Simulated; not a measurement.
# SI2, PBE: a self-consistent calculation at fixed positions

Program: an electronic-structure code (development build), plane waves with its own PAW datasets. The system is an isolated atom, molecule or cluster in a periodic box.

## Input

Lengths are in Å, energies in eV and positions fractional. Keys for the starting density, mixing and convergence are left out.

```yaml
crystal:
  lattice:
    - [8.931953, 0.0, 0.0]
    - [0.0, 9.352574, 0.0]
    - [0.0, 0.0, 10.266282]
  atoms:
    - { symbol: S, position: [0.593134414, 0.543156331, 0.45137132] }
    - { symbol: I, position: [0.443027999, 0.611432685, 0.646015527] }
    - { symbol: I, position: [0.406865586, 0.388567315, 0.353984473] }
kpoints:
  mp_grid: { grid: [1, 1, 1], shift: [0.0, 0.0, 0.0] }
magnetization:
  spin_polarized: false
scf:
  occupations: { method: fermi_dirac }
  lower_state_search: "off"
hamiltonian:
  pseudopotentials: { kind: paw }
  xc: pbe
basis:
  ecutwfc: 420
```

## Result

- Free energy: -15926.9673 eV per cell, -5308.9891 eV per atom (its zero depends on the PAW datasets)
- Energy extrapolated to zero smearing: -15926.9664 eV per cell
- Valence electrons: 40
- k-points at the start of the run: 1
- Spin: not polarised

Electrons near each atom are the smooth valence density's integral over a sphere (radii in Å: S 1.32, I 1.40). The spheres may overlap, only waves up to 11 Å⁻¹ are summed, and the values aren't ionic charges.

| Atom | Electrons |
|---|---|
| S 1 | 5.12 |
| I 2 | 15.01 |
| I 3 | 15.04 |

Long-wave Fourier components of the smooth valence density, as its integral over the cell times exp(-iG·r), in electrons:

| h k l | d, Å | Re | Im |
|---|---|---|---|
| 0 0 1 | 10.266 | -24.9 | -1.64 |
| 0 1 0 | 9.353 | -29.6 | 1.46 |
| 1 0 0 | 8.932 | -32.6 | -11.2 |
| 0 1 1 | 6.914 | 3.75 | 0.16 |
| 0 1 -1 | 6.914 | 33.7 | -2.76 |
| 1 0 1 | 6.739 | 18.6 | 5.71 |
| 1 0 -1 | 6.739 | 21.8 | 5.62 |
| 1 1 0 | 6.459 | 21.5 | 5.59 |
| 1 -1 0 | 6.459 | 26.7 | 9.74 |
| 1 1 1 | 5.467 | 0.14 | 4.33 |
| 1 1 -1 | 5.467 | -27.0 | -8.51 |
| 1 -1 1 | 5.467 | -28.3 | -12.1 |
| 1 -1 -1 | 5.467 | -5.41 | 1.65 |
| 0 0 2 | 5.133 | -3.54 | 2.45 |

This state isn't known to be the ground state.
